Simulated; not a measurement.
# Cs2InAgBr6, LDA: a self-consistent calculation at fixed positions

Program: an electronic-structure code (development build), plane waves with its own PAW datasets. The cell is a known structure type with other elements put in, at an estimated volume. It was generated, and needn't be a real material.

## Input

Lengths are in Å, energies in eV and positions fractional. Keys for the starting density, mixing and convergence are left out.

```yaml
crystal:
  lattice:
    - [0.0, 5.36834, 5.36834]
    - [5.36834, 0.0, 5.36834]
    - [5.36834, 5.36834, 0.0]
  atoms:
    - { symbol: Cs, position: [0.25, 0.25, 0.25] }
    - { symbol: Cs, position: [0.75, 0.75, 0.75] }
    - { symbol: In, position: [0.0, 0.0, 0.0] }
    - { symbol: Ag, position: [0.5, 0.5, 0.5] }
    - { symbol: Br, position: [0.76021, 0.23979, 0.23979] }
    - { symbol: Br, position: [0.23979, 0.76021, 0.23979] }
    - { symbol: Br, position: [0.23979, 0.76021, 0.76021] }
    - { symbol: Br, position: [0.76021, 0.23979, 0.76021] }
    - { symbol: Br, position: [0.23979, 0.23979, 0.76021] }
    - { symbol: Br, position: [0.76021, 0.76021, 0.23979] }
kpoints:
  mp_grid: { grid: [3, 3, 3], shift: [0.0, 0.0, 0.0] }
magnetization:
  spin_polarized: false
scf:
  occupations: { method: gaussian, width: 0.0351 }
  lower_state_search: "off"
hamiltonian:
  pseudopotentials: { kind: paw }
  xc: lda
basis:
  ecutwfc: 420
```

## Result

- Free energy: -40099.4703 eV per cell, -4009.9470 eV per atom (its zero depends on the PAW datasets)
- Energy extrapolated to zero smearing: -40099.4703 eV per cell
- Valence electrons: 92
- k-points at the start of the run: 4
- Spin: not polarised

Electrons near each atom are the smooth valence density's integral over a sphere (radii in Å: Cs 1.40, In 1.40, Ag 1.40, Br 1.40). The spheres may overlap, only waves up to 11 Å⁻¹ are summed, and the values aren't ionic charges.

| Atom | Electrons |
|---|---|
| Cs 1 | 6.67 |
| Cs 2 | 6.67 |
| In 3 | 11.60 |
| Ag 4 | 17.91 |
| Br 5 | 6.12 |
| Br 6 | 6.12 |
| Br 7 | 6.12 |
| Br 8 | 6.12 |
| Br 9 | 6.12 |
| Br 10 | 6.12 |

Long-wave Fourier components of the smooth valence density, as its integral over the cell times exp(-iG·r), in electrons:

| h k l | d, Å | Re | Im |
|---|---|---|---|
| 1 1 1 | 6.199 | -3.77 | 0.00 |
| 0 1 0 | 6.199 | -3.77 | 0.00 |
| 1 0 0 | 6.199 | -3.77 | 0.00 |
| 0 0 1 | 6.199 | -3.77 | 0.00 |
| 0 1 1 | 5.368 | 25.5 | 0.00 |
| 1 0 1 | 5.368 | 25.5 | 0.00 |
| 1 1 0 | 5.368 | 25.5 | 0.00 |
| 1 2 1 | 3.796 | 24.0 | 0.00 |
| 2 1 1 | 3.796 | 24.0 | 0.00 |
| 0 1 -1 | 3.796 | 24.0 | 0.00 |
| 1 0 -1 | 3.796 | 24.0 | 0.00 |
| 1 1 2 | 3.796 | 24.0 | 0.00 |
| 1 -1 0 | 3.796 | 24.0 | 0.00 |
| 0 2 1 | 3.237 | -5.75 | 0.00 |

This state isn't known to be the ground state.
